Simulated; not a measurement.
# EuRh, r2SCAN: a self-consistent calculation at fixed positions

Program: an electronic-structure code (development build), plane waves with its own PAW datasets. The cell is a known structure type with other elements put in, at an estimated volume. It was generated, and needn't be a real material.

## Input

Lengths are in Å, energies in eV and positions fractional. Keys for the starting density, mixing and convergence are left out.

```yaml
crystal:
  lattice:
    - [0.0, 2.81515799, 2.81515799]
    - [2.81515799, 0.0, 2.81515799]
    - [2.81515799, 2.81515799, 0.0]
  atoms:
    - { symbol: Eu, position: [0.0, 0.0, 0.0] }
    - { symbol: Rh, position: [0.5, 0.5, 0.5] }
kpoints:
  mp_grid: { grid: [6, 6, 6], shift: [0.0, 0.0, 0.0] }
magnetization:
  spin_polarized: true
scf:
  occupations: { method: gaussian, width: 0.2207 }
hamiltonian:
  pseudopotentials: { kind: paw }
  xc: r2scan
basis:
  ecutwfc: 500
```

## Result

- Free energy: -15195.6734 eV per cell, -7597.8367 eV per atom (its zero depends on the PAW datasets)
- Energy extrapolated to zero smearing: -15195.6320 eV per cell
- Valence electrons: 34
- k-points at the start of the run: 112 (the crystal's symmetry wasn't imposed)
- Spin: collinear
- Total spin moment of the cell: about 6.5 μB

Electrons near each atom are the smooth valence density's integral over a sphere (radii in Å: Eu 1.40, Rh 1.40). The spheres may overlap, only waves up to 11 Å⁻¹ are summed, and the values aren't ionic charges. The spin moments are the program's own, from other spheres that don't overlap.

| Atom | Electrons | Spin moment, μB |
|---|---|---|
| Eu 1 | 14.96 | 6.53 |
| Rh 2 | 16.38 | -0.29 |

Long-wave Fourier components of the smooth valence density, as its integral over the cell times exp(-iG·r), in electrons:

| h k l | d, Å | Re | Im |
|---|---|---|---|
| 0 1 0 | 3.251 | -1.16 | 0.00 |
| 1 0 0 | 3.251 | -1.16 | 0.00 |
| 0 0 1 | 3.251 | -1.16 | 0.00 |
| 1 1 1 | 3.251 | -1.16 | 0.00 |
| 0 1 1 | 2.815 | 19.3 | 0.00 |
| 1 0 1 | 2.815 | 19.3 | 0.00 |
| 1 1 0 | 2.815 | 19.3 | 0.00 |
| 1 -1 0 | 1.991 | 12.6 | 0.00 |
| 0 1 -1 | 1.991 | 12.6 | 0.00 |
| 1 0 -1 | 1.991 | 12.6 | 0.00 |
| 1 1 2 | 1.991 | 12.6 | 0.00 |
| 1 2 1 | 1.991 | 12.6 | 0.00 |
| 2 1 1 | 1.991 | 12.6 | 0.00 |
| 1 -1 1 | 1.698 | -0.64 | 0.00 |

This state isn't known to be the ground state.
